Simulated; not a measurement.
# F6CdTi, r2SCAN: a self-consistent calculation at fixed positions

Program: an electronic-structure code (development build), plane waves with its own PAW datasets. The cell is strained, with displaced atoms. It was generated, and needn't be a real material.

## Input

Lengths are in Å, energies in eV and positions fractional. Keys for the starting density, mixing and convergence are left out.

```yaml
crystal:
  lattice:
    - [5.239857, 0.032733, 0.025167]
    - [-2.591581, 4.559785, -0.043775]
    - [-2.58827, 1.477235, 4.565059]
  atoms:
    - { symbol: F, position: [0.356565, 0.992562, 0.169544] }
    - { symbol: F, position: [0.07332, 0.21807, 0.24802] }
    - { symbol: F, position: [0.802465, 0.670932, 0.23257] }
    - { symbol: F, position: [0.613002, 0.05959, 0.802806] }
    - { symbol: F, position: [0.948009, 0.80094, 0.762914] }
    - { symbol: F, position: [0.251252, 0.410819, 0.799999] }
    - { symbol: Cd, position: [0.001415, 0.994532, 0.992189] }
    - { symbol: Ti, position: [0.508604, 0.470974, 0.519017] }
kpoints:
  mp_grid: { grid: [4, 4, 4], shift: [0.5, 0.5, 0.5] }
magnetization:
  spin_polarized: false
scf:
  occupations: { method: fermi_dirac }
  lower_state_search: "off"
hamiltonian:
  pseudopotentials: { kind: paw }
  xc: r2scan
basis:
  ecutwfc: 500
```

## Result

- Free energy: -15626.4756 eV per cell, -1953.3095 eV per atom (its zero depends on the PAW datasets)
- Energy extrapolated to zero smearing: -15626.4038 eV per cell
- Valence electrons: 74
- k-points at the start of the run: 32
- Spin: not polarised

Electrons near each atom are the smooth valence density's integral over a sphere (radii in Å: F 0.96, Cd 1.40, Ti 1.40). The spheres may overlap, only waves up to 11 Å⁻¹ are summed, and the values aren't ionic charges.

| Atom | Electrons |
|---|---|
| F 1 | 6.95 |
| F 2 | 6.70 |
| F 3 | 6.83 |
| F 4 | 6.73 |
| F 5 | 6.81 |
| F 6 | 6.71 |
| Cd 7 | 21.19 |
| Ti 8 | 10.12 |

Long-wave Fourier components of the smooth valence density, as the integral over the cell of the density times exp(-iG·r), in electrons:

| h k l | d, Å | Re | Im |
|---|---|---|---|
| 0 0 1 | 4.588 | 15.9 | 2.03 |
| 0 1 0 | 4.360 | 14.5 | -1.06 |
| 1 0 0 | 4.341 | 12.3 | -1.66 |
| 1 -1 -1 | 4.277 | 11.0 | 1.80 |
| 1 -1 0 | 3.806 | 28.1 | -4.58 |
| 1 0 -1 | 3.805 | 21.6 | 0.25 |
| 0 1 1 | 3.786 | 25.1 | -0.15 |
| 0 1 -1 | 2.768 | 22.5 | 2.40 |
| 1 0 1 | 2.751 | 16.0 | -4.82 |
| 1 -1 -2 | 2.718 | 19.6 | -2.03 |
| 1 1 0 | 2.651 | 4.14 | 5.19 |
| 1 -2 -1 | 2.622 | 6.80 | -5.62 |
| 2 -1 -1 | 2.620 | 2.78 | -4.42 |
| 1 -1 1 | 2.367 | -0.22 | -0.81 |

This state isn't known to be the ground state.
